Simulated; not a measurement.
# Pb2Rh2HgIn, r2SCAN: a self-consistent calculation at fixed positions

Program: an electronic-structure code (development build), plane waves with its own PAW datasets. The cell is a stack of two films. It was generated, and needn't be a real material.

## Input

Lengths are in Å, energies in eV and positions fractional. Keys for the starting density, mixing and convergence are left out.

```yaml
crystal:
  lattice:
    - [3.447883, 0.00114, -0.003674]
    - [0.868143, -3.234908, -0.010868]
    - [-0.012699, 0.036851, 11.943247]
  atoms:
    - { symbol: Pb, position: [0.562675, 0.347636, 0.084948] }
    - { symbol: Pb, position: [0.48389, 0.471894, 0.361875] }
    - { symbol: Rh, position: [0.962412, 0.960157, 0.210477], spin: 1.0 }
    - { symbol: Rh, position: [0.035433, 0.007435, 0.523845], spin: 1.0 }
    - { symbol: Hg, position: [0.241038, 0.460578, 0.713162] }
    - { symbol: In, position: [0.557481, 0.741744, 0.876791] }
kpoints:
  mp_grid: { grid: [5, 6, 2], shift: [0.5, 0.0, 0.0] }
magnetization:
  spin_polarized: true
scf:
  occupations: { method: fermi_dirac }
hamiltonian:
  pseudopotentials: { kind: paw }
  xc: r2scan
basis:
  ecutwfc: 500
```

## Result

- Free energy: -56108.8628 eV per cell, -9351.4771 eV per atom (its zero depends on the PAW datasets)
- Energy extrapolated to zero smearing: -56108.7985 eV per cell
- Valence electrons: 95
- k-points at the start of the run: 32
- Spin: collinear, with every site's spin moment under 0.01 μB

Electrons near each atom are the smooth valence density's integral over a sphere (radii in Å: Pb 1.40, Rh 1.40, Hg 1.40, In 1.40). The spheres may overlap, only waves up to 11 Å⁻¹ are summed, and the values aren't ionic charges.

| Atom | Electrons |
|---|---|
| Pb 1 | 12.43 |
| Pb 2 | 12.10 |
| Rh 3 | 16.59 |
| Rh 4 | 15.95 |
| Hg 5 | 18.67 |
| In 6 | 11.56 |

Long-wave Fourier components of the smooth valence density, as its integral over the cell times exp(-iG·r), in electrons:

| h k l | d, Å | Re | Im |
|---|---|---|---|
| 0 0 1 | 11.943 | -4.93 | -2.95 |
| 0 0 2 | 5.971 | -10.6 | -7.16 |
| 0 0 3 | 3.981 | -9.34 | -4.04 |
| 1 0 0 | 3.330 | -0.12 | -8.09 |
| 0 1 0 | 3.235 | -3.37 | -0.94 |
| 1 0 -1 | 3.208 | -29.7 | 15.1 |
| 1 0 1 | 3.208 | -0.14 | 7.57 |
| 0 1 -1 | 3.127 | -0.67 | 16.1 |
| 0 1 1 | 3.118 | -8.57 | -10.3 |
| 0 0 4 | 2.986 | 3.74 | 4.57 |
| 1 0 -2 | 2.909 | 2.26 | 24.3 |
| 1 0 2 | 2.908 | -6.39 | -8.30 |
| 0 1 -2 | 2.852 | 21.8 | 3.87 |
| 0 1 2 | 2.837 | -0.72 | -8.74 |

This state isn't known to be the ground state.
